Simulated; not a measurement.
# HfSn3, a composed functional: a self-consistent calculation at fixed positions

Program: an electronic-structure code (development build), plane waves with its own PAW datasets. The cell is a known structure type with other elements put in, then strained and with its atoms displaced. It was generated, and needn't be a real material.

## Input

Lengths are in Å, energies in eV and positions fractional. Keys for the starting density, mixing and convergence are left out.

```yaml
crystal:
  lattice:
    - [4.484693, 0.013611, 0.121023]
    - [0.013611, 4.5129, -0.055566]
    - [0.121023, -0.055566, 4.62551]
  atoms:
    - { symbol: Hf, position: [0.013967, 0.987731, 0.98008] }
    - { symbol: Sn, position: [0.019212, 0.48548, 0.4699] }
    - { symbol: Sn, position: [0.400802, 0.115786, 0.348945] }
    - { symbol: Sn, position: [0.528028, 0.511793, 0.045604] }
kpoints:
  mp_grid: { grid: [4, 4, 4], shift: [0.0, 0.5, 0.0] }
magnetization:
  spin_polarized: false
scf:
  occupations: { method: fermi_dirac }
  lower_state_search: "off"
hamiltonian:
  pseudopotentials: { kind: paw }
  xc: { exchange: b88, correlation: lyp }
basis:
  ecutwfc: 420
```

## Result

- Free energy: -33861.5436 eV per cell, -8465.3859 eV per atom (its zero depends on the PAW datasets)
- Energy extrapolated to zero smearing: -33861.4922 eV per cell
- Valence electrons: 68
- k-points at the start of the run: 32
- Spin: not polarised

Electrons near each atom are the smooth valence density's integral over a sphere (radii in Å: Hf 1.40, Sn 1.40). The spheres may overlap, only waves up to 11 Å⁻¹ are summed, and the values aren't ionic charges.

| Atom | Electrons |
|---|---|
| Hf 1 | 24.01 |
| Sn 2 | 12.52 |
| Sn 3 | 12.91 |
| Sn 4 | 12.60 |

Long-wave Fourier components of the smooth valence density, as its integral over the cell times exp(-iG·r), in electrons:

| h k l | d, Å | Re | Im |
|---|---|---|---|
| 0 0 1 | 4.620 | 14.7 | -11.2 |
| 0 1 0 | 4.512 | 7.91 | -5.64 |
| 1 0 0 | 4.480 | 12.5 | -7.53 |
| 1 0 1 | 3.305 | 1.59 | 12.8 |
| 0 1 -1 | 3.268 | 19.4 | 5.24 |
| 1 1 0 | 3.190 | 9.17 | -1.20 |
| 0 1 1 | 3.189 | 9.44 | 7.07 |
| 1 -1 0 | 3.168 | 16.0 | -10.4 |
| 1 0 -1 | 3.134 | 9.03 | -4.81 |
| 1 -1 1 | 2.682 | 25.2 | 1.79 |
| 1 1 1 | 2.651 | 34.0 | 4.60 |
| 1 1 -1 | 2.600 | 33.2 | -9.64 |
| 1 -1 -1 | 2.548 | 34.5 | -3.08 |
| 0 0 2 | 2.310 | 22.7 | 8.22 |

This state isn't known to be the ground state.
